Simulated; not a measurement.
# Cs2P6Zn8, PBE: a self-consistent calculation at fixed positions

Program: an electronic-structure code (development build), plane waves with its own PAW datasets. The cell is a slab in vacuum. It was generated, and needn't be a real material.

## Input

Lengths are in Å, energies in eV and positions fractional. Keys for the starting density, mixing and convergence are left out.

```yaml
crystal:
  lattice:
    - [5.649884, 0.0, 0.0]
    - [2.912473, -10.671999, 0.0]
    - [0.0, 0.0, 12.969814]
  atoms:
    - { symbol: Cs, position: [0.170452, 0.540184, 0.073701] }
    - { symbol: Cs, position: [0.665012, 0.601035, 0.283765] }
    - { symbol: P, position: [0.766991, 0.329552, 0.119976] }
    - { symbol: P, position: [0.261969, 0.398588, 0.338149] }
    - { symbol: P, position: [0.572091, 0.737425, 0.04868] }
    - { symbol: P, position: [0.995873, 0.798456, 0.234229] }
    - { symbol: P, position: [0.432078, 0.04726, 0.192439] }
    - { symbol: P, position: [0.844406, 0.127191, 0.40434] }
    - { symbol: Zn, position: [0.098053, 0.16079, 0.037262] }
    - { symbol: Zn, position: [0.567635, 0.243868, 0.255928] }
    - { symbol: Zn, position: [0.601302, 0.155933, 0.047304] }
    - { symbol: Zn, position: [0.039181, 0.246636, 0.250974] }
    - { symbol: Zn, position: [0.238944, 0.867849, 0.106132] }
    - { symbol: Zn, position: [0.69393, 0.950966, 0.311715] }
    - { symbol: Zn, position: [0.750504, 0.902244, 0.108949] }
    - { symbol: Zn, position: [0.20419, 0.961349, 0.318926] }
kpoints:
  mp_grid: { grid: [4, 2, 1], shift: [0.0, 0.0, 0.0] }
magnetization:
  spin_polarized: false
scf:
  occupations: { method: fermi_dirac }
  lower_state_search: "off"
hamiltonian:
  pseudopotentials: { kind: paw }
  xc: pbe
basis:
  ecutwfc: 420
```

## Result

- Free energy: -42424.9465 eV per cell, -2651.5592 eV per atom (its zero depends on the PAW datasets)
- Energy extrapolated to zero smearing: -42424.7803 eV per cell
- Valence electrons: 144
- k-points at the start of the run: 6
- Spin: not polarised

Electrons near each atom are the smooth valence density's integral over a sphere (radii in Å: Cs 1.40, P 1.39, Zn 1.40). The spheres may overlap, only waves up to 11 Å⁻¹ are summed, and the values aren't ionic charges.

| Atom | Electrons |
|---|---|
| Cs 1 | 6.70 |
| Cs 2 | 6.70 |
| P 3 | 4.46 |
| P 4 | 4.18 |
| P 5 | 4.40 |
| P 6 | 4.60 |
| P 7 | 4.70 |
| P 8 | 4.14 |
| Zn 9 | 10.97 |
| Zn 10 | 11.38 |
| Zn 11 | 11.05 |
| Zn 12 | 11.23 |
| Zn 13 | 11.41 |
| Zn 14 | 11.49 |
| Zn 15 | 11.52 |
| Zn 16 | 11.13 |

Long-wave Fourier components of the smooth valence density, as its integral over the cell times exp(-iG·r), in electrons:

| h k l | d, Å | Re | Im |
|---|---|---|---|
| 0 0 1 | 12.970 | 40.4 | -98.1 |
| 0 1 0 | 10.672 | 41.2 | -16.7 |
| 0 1 1 | 8.241 | 0.35 | -29.7 |
| 0 1 -1 | 8.241 | 19.9 | 25.2 |
| 0 0 2 | 6.485 | -19.0 | -20.7 |
| 0 1 2 | 5.542 | 2.42 | -1.75 |
| 0 1 -2 | 5.542 | -6.48 | 7.06 |
| 1 1 0 | 5.473 | 1.15 | 1.97 |
| 1 0 0 | 5.451 | -0.18 | 4.96 |
| 0 2 0 | 5.336 | -6.70 | 4.67 |
| 1 1 1 | 5.042 | -0.18 | 1.01 |
| 1 1 -1 | 5.042 | -3.02 | 1.41 |
| 1 0 1 | 5.025 | 4.27 | -1.26 |
| 1 0 -1 | 5.025 | -5.98 | -3.08 |

This state isn't known to be the ground state.
